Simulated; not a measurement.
# TeSm, PBEsol: a self-consistent calculation at fixed positions

Program: an electronic-structure code (development build), plane waves with its own PAW datasets. The cell is a known structure type with other elements put in, at an estimated volume. It was generated, and needn't be a real material.

## Input

Lengths are in Å, energies in eV and positions fractional. Keys for the starting density, mixing and convergence are left out.

```yaml
crystal:
  lattice:
    - [0.0, 3.259263, 3.259263]
    - [3.259263, 0.0, 3.259263]
    - [3.259263, 3.259263, 0.0]
  atoms:
    - { symbol: Te, position: [0.5, 0.5, 0.5] }
    - { symbol: Sm, position: [0.0, 0.0, 0.0] }
kpoints:
  mp_grid: { grid: [5, 5, 5], shift: [0.0, 0.0, 0.0] }
magnetization:
  spin_polarized: false
scf:
  occupations: { method: gaussian, width: 0.0917 }
  lower_state_search: "off"
hamiltonian:
  pseudopotentials: { kind: paw }
  xc: pbesol
basis:
  ecutwfc: 420
```

## Result

- Free energy: -15044.4195 eV per cell, -7522.2097 eV per atom (its zero depends on the PAW datasets)
- Energy extrapolated to zero smearing: -15044.2940 eV per cell
- Valence electrons: 32
- k-points at the start of the run: 10
- Spin: not polarised

Electrons near each atom are the smooth valence density's integral over a sphere (radii in Å: Te 1.40, Sm 1.40). The spheres may overlap, only waves up to 11 Å⁻¹ are summed, and the values aren't ionic charges.

| Atom | Electrons |
|---|---|
| Te 1 | 14.20 |
| Sm 2 | 13.65 |

Long-wave Fourier components of the smooth valence density, as its integral over the cell times exp(-iG·r), in electrons:

| h k l | d, Å | Re | Im |
|---|---|---|---|
| 0 1 0 | 3.764 | -0.75 | 0.00 |
| 1 0 0 | 3.764 | -0.75 | 0.00 |
| 0 0 1 | 3.764 | -0.75 | 0.00 |
| 1 1 1 | 3.764 | -0.75 | 0.00 |
| 0 1 1 | 3.259 | 19.4 | 0.00 |
| 1 0 1 | 3.259 | 19.4 | 0.00 |
| 1 1 0 | 3.259 | 19.4 | 0.00 |
| 0 1 -1 | 2.305 | 13.6 | 0.00 |
| 1 0 -1 | 2.305 | 13.6 | 0.00 |
| 1 2 1 | 2.305 | 13.6 | 0.00 |
| 1 -1 0 | 2.305 | 13.6 | 0.00 |
| 2 1 1 | 2.305 | 13.6 | 0.00 |
| 1 1 2 | 2.305 | 13.6 | 0.00 |
| 0 1 2 | 1.965 | -0.74 | 0.00 |

This state isn't known to be the ground state.
